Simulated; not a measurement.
# Ba2BiSb2, r2SCAN: a self-consistent calculation at fixed positions

Program: an electronic-structure code (development build), plane waves with its own PAW datasets. The cell is a crystal's, with a point defect. It was generated, and needn't be a real material.

## Input

Lengths are in Å, energies in eV and positions fractional. Keys for the starting density, mixing and convergence are left out.

```yaml
crystal:
  lattice:
    - [-2.442208, 3.893717, 5.001167]
    - [4.882574, -0.012561, 0.008861]
    - [2.4221, 3.883961, -5.003346]
  atoms:
    - { symbol: Ba, position: [0.007841, 0.000247, 0.018178] }
    - { symbol: Ba, position: [0.714188, 0.192928, 0.27263] }
    - { symbol: Bi, position: [0.252213, 0.757299, 0.718675] }
    - { symbol: Sb, position: [0.705744, 0.516137, 0.707289] }
    - { symbol: Sb, position: [0.288593, 0.492189, 0.29874] }
kpoints:
  mp_grid: { grid: [3, 4, 3], shift: [0.5, 0.5, 0.5] }
magnetization:
  spin_polarized: false
scf:
  occupations: { method: gaussian, width: 0.0452 }
  lower_state_search: "off"
hamiltonian:
  pseudopotentials: { kind: paw }
  xc: r2scan
basis:
  ecutwfc: 500
```

## Result

- Free energy: -37340.8050 eV per cell, -7468.1610 eV per atom (its zero depends on the PAW datasets)
- Energy extrapolated to zero smearing: -37340.8028 eV per cell
- Valence electrons: 65
- k-points at the start of the run: 18
- Spin: not polarised

Electrons near each atom are the smooth valence density's integral over a sphere (radii in Å: Ba 1.40, Bi 1.40, Sb 1.40). The spheres may overlap, only waves up to 11 Å⁻¹ are summed, and the values aren't ionic charges.

| Atom | Electrons |
|---|---|
| Ba 1 | 7.43 |
| Ba 2 | 7.35 |
| Bi 3 | 12.71 |
| Sb 4 | 13.07 |
| Sb 5 | 13.09 |

Long-wave Fourier components of the smooth valence density, as its integral over the cell times exp(-iG·r), in electrons:

| h k l | d, Å | Re | Im |
|---|---|---|---|
| 0 0 1 | 6.144 | -3.56 | 4.50 |
| 1 0 0 | 6.141 | -1.13 | -6.04 |
| 1 0 -1 | 5.007 | 13.6 | 1.36 |
| 0 1 0 | 4.395 | -14.7 | 6.06 |
| 1 -1 -1 | 4.382 | -15.4 | 3.90 |
| 1 -1 0 | 4.145 | -3.18 | 0.47 |
| 0 1 1 | 4.126 | -5.66 | -3.54 |
| 1 0 1 | 3.889 | 1.17 | 1.42 |
| 0 1 -1 | 3.198 | 21.8 | 0.06 |
| 1 1 0 | 3.188 | 18.7 | 1.26 |
| 2 -1 -1 | 3.187 | 21.3 | -0.20 |
| 1 -1 -2 | 3.180 | 19.6 | -1.46 |
| 0 0 2 | 3.072 | -22.6 | -2.23 |
| 2 0 0 | 3.070 | -23.4 | -2.31 |

This state isn't known to be the ground state.
